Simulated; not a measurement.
# Ti2Mn4O8, PBE +U: a self-consistent calculation at fixed positions

Program: an electronic-structure code (development build), plane waves with its own PAW datasets. The cell matches entry 9005232 of the Crystallography Open Database, at 0.967 times its volume per atom.

## Input

Lengths are in Å, energies in eV and positions fractional. Keys for the starting density, mixing and convergence are left out.

```yaml
crystal:
  lattice:
    - [0.0, 4.29125269, 4.29125269]
    - [4.29125269, 0.0, 4.29125269]
    - [4.29125269, 4.29125269, 0.0]
  atoms:
    - { symbol: Ti, position: [0.125, 0.125, 0.125] }
    - { symbol: Ti, position: [0.875, 0.875, 0.875] }
    - { symbol: Mn, position: [0.5, 0.5, 0.5] }
    - { symbol: Mn, position: [0.0, 0.5, 0.5] }
    - { symbol: Mn, position: [0.5, 0.5, 0.0] }
    - { symbol: Mn, position: [0.5, 0.0, 0.5] }
    - { symbol: O, position: [0.2611, 0.2611, 0.2611] }
    - { symbol: O, position: [0.2833, 0.7389, 0.7389] }
    - { symbol: O, position: [0.2611, 0.2611, 0.7167] }
    - { symbol: O, position: [0.7389, 0.2833, 0.7389] }
    - { symbol: O, position: [0.7167, 0.2611, 0.2611] }
    - { symbol: O, position: [0.7389, 0.7389, 0.7389] }
    - { symbol: O, position: [0.2611, 0.7167, 0.2611] }
    - { symbol: O, position: [0.7389, 0.7389, 0.2833] }
kpoints:
  mp_grid: { grid: [4, 4, 4], shift: [0.0, 0.0, 0.0] }
magnetization:
  spin_polarized: true
scf:
  occupations: { method: fermi_dirac, width: 0.0379 }
hamiltonian:
  pseudopotentials: { kind: paw }
  xc: pbe
  hubbard:
    projectors: all-electron-ortho-atomic
    sites:
      - { species: Mn, l: d, u_eff: 6.49 }
      - { species: Ti, l: d, u_eff: 1.82 }
basis:
  ecutwfc: 420
```

## Result

- Free energy: -25131.2752 eV per cell, -1795.0911 eV per atom (its zero depends on the PAW datasets)
- Energy extrapolated to zero smearing: -25131.2752 eV per cell
- Valence electrons: 132
- k-points at the start of the run: 36 (the crystal's symmetry wasn't imposed)
- Spin: collinear
- Total spin moment of the cell: about 20.0 μB

Electrons near each atom are the smooth valence density's integral over a sphere (radii in Å: Ti 1.40, Mn 1.40, O 0.95). The spheres may overlap, only waves up to 11 Å⁻¹ are summed, and the values aren't ionic charges. The spin moments are the program's own, from other spheres that don't overlap.

| Atom | Electrons | Spin moment, μB |
|---|---|---|
| Ti 1 | 11.05 | 0.45 |
| Ti 2 | 11.05 | 0.45 |
| Mn 3 | 14.72 | 4.06 |
| Mn 4 | 14.72 | 4.06 |
| Mn 5 | 14.72 | 4.06 |
| Mn 6 | 14.72 | 4.06 |
| O 7 | 5.75 | -0.02 |
| O 8 | 5.75 | -0.02 |
| O 9 | 5.75 | -0.02 |
| O 10 | 5.75 | -0.02 |
| O 11 | 5.75 | -0.02 |
| O 12 | 5.75 | -0.02 |
| O 13 | 5.75 | -0.02 |
| O 14 | 5.75 | -0.02 |

Long-wave Fourier components of the smooth valence density, as its integral over the cell times exp(-iG·r), in electrons:

| h k l | d, Å | Re | Im |
|---|---|---|---|
| 0 0 1 | 4.955 | -16.6 | 0.00 |
| 0 1 0 | 4.955 | -16.6 | 0.00 |
| 1 0 0 | 4.955 | -16.6 | 0.00 |
| 1 1 1 | 4.955 | 16.6 | 0.00 |
| 0 1 -1 | 3.034 | 15.0 | 0.00 |
| 1 0 -1 | 3.034 | 15.0 | 0.00 |
| 1 1 2 | 3.034 | -15.0 | 0.00 |
| 1 2 1 | 3.034 | -15.0 | 0.00 |
| 1 -1 0 | 3.034 | 15.0 | 0.00 |
| 2 1 1 | 3.034 | -15.0 | 0.00 |
| 1 1 -1 | 2.588 | 26.7 | 0.00 |
| 1 2 0 | 2.588 | -26.7 | 0.00 |
| 2 1 0 | 2.588 | -26.7 | 0.00 |
| 2 2 1 | 2.588 | -26.7 | 0.00 |

This state isn't known to be the ground state.
